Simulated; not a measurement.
# Cl7Mn2Rb3, PBE: a self-consistent calculation at fixed positions

Program: an electronic-structure code (development build), plane waves with its own PAW datasets. The cell is strained, with displaced atoms. It was generated, and needn't be a real material.

## Input

Lengths are in Å, energies in eV and positions fractional. Keys for the starting density, mixing and convergence are left out.

```yaml
crystal:
  lattice:
    - [0.005109, 5.213645, 0.010761]
    - [5.172427, 0.005109, 0.004652]
    - [2.576729, 2.581526, -13.506323]
  atoms:
    - { symbol: Cl, position: [0.995114, 0.000383, 0.00209] }
    - { symbol: Mn, position: [0.381795, 0.404102, 0.205185] }
    - { symbol: Mn, position: [0.597358, 0.614825, 0.792434] }
    - { symbol: Cl, position: [0.596193, 0.101048, 0.812623] }
    - { symbol: Cl, position: [0.096594, 0.594272, 0.813007] }
    - { symbol: Cl, position: [0.40652, 0.907096, 0.189055] }
    - { symbol: Cl, position: [0.904633, 0.401817, 0.192081] }
    - { symbol: Cl, position: [0.310251, 0.309988, 0.395613] }
    - { symbol: Cl, position: [0.699746, 0.700748, 0.60363] }
    - { symbol: Rb, position: [0.502268, 0.496291, 0.999628] }
    - { symbol: Rb, position: [0.190843, 0.180665, 0.637032] }
    - { symbol: Rb, position: [0.817415, 0.81136, 0.361811] }
kpoints:
  mp_grid: { grid: [4, 4, 2], shift: [0.0, 0.5, 0.5] }
magnetization:
  spin_polarized: false
scf:
  occupations: { method: methfessel_paxton, width: 0.0319 }
  lower_state_search: "off"
hamiltonian:
  pseudopotentials: { kind: paw }
  xc: pbe
basis:
  ecutwfc: 420
```

## Result

- Free energy: -25164.5182 eV per cell, -2097.0432 eV per atom (its zero depends on the PAW datasets)
- Energy extrapolated to zero smearing: -25164.5173 eV per cell
- Valence electrons: 106
- k-points at the start of the run: 16
- Spin: not polarised

Electrons near each atom are the smooth valence density's integral over a sphere (radii in Å: Cl 1.28, Mn 1.40, Rb 1.40). The spheres may overlap, only waves up to 11 Å⁻¹ are summed, and the values aren't ionic charges.

| Atom | Electrons |
|---|---|
| Cl 1 | 6.13 |
| Mn 2 | 13.90 |
| Mn 3 | 13.90 |
| Cl 4 | 6.15 |
| Cl 5 | 6.14 |
| Cl 6 | 6.15 |
| Cl 7 | 6.15 |
| Cl 8 | 6.17 |
| Cl 9 | 6.17 |
| Rb 10 | 7.47 |
| Rb 11 | 7.44 |
| Rb 12 | 7.44 |

Long-wave Fourier components of the smooth valence density, as the integral over the cell of the density times exp(-iG·r), in electrons:

| h k l | d, Å | Re | Im |
|---|---|---|---|
| 0 0 1 | 13.514 | 11.7 | -0.19 |
| 0 0 2 | 6.757 | -26.4 | -0.09 |
| 1 0 0 | 5.123 | -19.4 | -1.02 |
| 1 0 1 | 5.115 | -19.0 | -1.44 |
| 0 1 0 | 5.082 | -19.4 | 0.95 |
| 0 1 1 | 5.079 | -18.8 | 0.83 |
| 1 0 -1 | 4.521 | 6.19 | 0.92 |
| 0 0 3 | 4.505 | -11.3 | 0.16 |
| 1 0 2 | 4.504 | 4.45 | 0.79 |
| 0 1 -1 | 4.489 | 5.96 | -1.16 |
| 0 1 2 | 4.482 | 5.21 | -1.32 |
| 1 0 -2 | 3.760 | 22.0 | 1.33 |
| 1 0 3 | 3.745 | 21.6 | 2.39 |
| 0 1 -2 | 3.740 | 21.9 | -0.66 |

This state isn't known to be the ground state. Spin polarisation was switched off, and a magnetic state may lie much lower.
